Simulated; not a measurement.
# ErB6SbK2, r2SCAN +U: a self-consistent calculation at fixed positions

Program: an electronic-structure code (development build), plane waves with its own PAW datasets. The cell is a known structure type with other elements put in, at an estimated volume. It was generated, and needn't be a real material.

## Input

Lengths are in Å, energies in eV and positions fractional. Keys for the starting density, mixing and convergence are left out.

```yaml
crystal:
  lattice:
    - [0.0, 4.07412025, 4.07412025]
    - [4.07412025, 0.0, 4.07412025]
    - [4.07412025, 4.07412025, 0.0]
  atoms:
    - { symbol: Er, position: [0.5, 0.5, 0.5] }
    - { symbol: B, position: [0.765, 0.235, 0.235] }
    - { symbol: B, position: [0.235, 0.765, 0.235] }
    - { symbol: B, position: [0.235, 0.765, 0.765] }
    - { symbol: B, position: [0.765, 0.235, 0.765] }
    - { symbol: B, position: [0.235, 0.235, 0.765] }
    - { symbol: B, position: [0.765, 0.765, 0.235] }
    - { symbol: Sb, position: [0.0, 0.0, 0.0] }
    - { symbol: K, position: [0.25, 0.25, 0.25] }
    - { symbol: K, position: [0.75, 0.75, 0.75] }
kpoints:
  mp_grid: { grid: [4, 4, 4], shift: [0.0, 0.0, 0.0] }
magnetization:
  spin_polarized: false
scf:
  occupations: { method: fermi_dirac, width: 0.0335 }
hamiltonian:
  pseudopotentials: { kind: paw }
  xc: r2scan
  hubbard: { projectors: atomic, sites: [{ species: Er, l: f, u_eff: 3.35 }] }
basis:
  ecutwfc: 500
```

## Result

- Free energy: -22592.5195 eV per cell, -2259.2519 eV per atom (its zero depends on the PAW datasets)
- Energy extrapolated to zero smearing: -22592.5070 eV per cell
- Valence electrons: 73
- k-points at the start of the run: 8
- Spin: not polarised

Electrons near each atom are the smooth valence density's integral over a sphere (radii in Å: Er 1.40, B 1.15, Sb 1.40, K 1.40). The spheres may overlap, only waves up to 11 Å⁻¹ are summed, and the values aren't ionic charges.

| Atom | Electrons |
|---|---|
| Er 1 | 21.07 |
| B 2 | 2.87 |
| B 3 | 2.87 |
| B 4 | 2.87 |
| B 5 | 2.87 |
| B 6 | 2.87 |
| B 7 | 2.87 |
| Sb 8 | 14.96 |
| K 9 | 8.08 |
| K 10 | 8.08 |

Eigenvalues of the Hubbard occupation matrices (for one spin):

- Er 1 4f: 0.00 0.93 0.93 0.93 0.99 0.99 0.99

Long-wave Fourier components of the smooth valence density, as its integral over the cell times exp(-iG·r), in electrons:

| h k l | d, Å | Re | Im |
|---|---|---|---|
| 0 0 1 | 4.704 | -5.45 | 0.00 |
| 0 1 0 | 4.704 | -5.45 | 0.00 |
| 1 0 0 | 4.704 | -5.45 | 0.00 |
| 1 1 1 | 4.704 | -5.45 | 0.00 |
| 0 1 1 | 4.074 | 19.3 | 0.00 |
| 1 0 1 | 4.074 | 19.3 | 0.00 |
| 1 1 0 | 4.074 | 19.3 | 0.00 |
| 0 1 -1 | 2.881 | 30.0 | 0.00 |
| 1 0 -1 | 2.881 | 30.0 | 0.00 |
| 1 1 2 | 2.881 | 30.0 | 0.00 |
| 1 -1 0 | 2.881 | 30.0 | 0.00 |
| 1 2 1 | 2.881 | 30.0 | 0.00 |
| 2 1 1 | 2.881 | 30.0 | 0.00 |
| 0 1 2 | 2.457 | -5.15 | 0.00 |

This state isn't known to be the ground state.
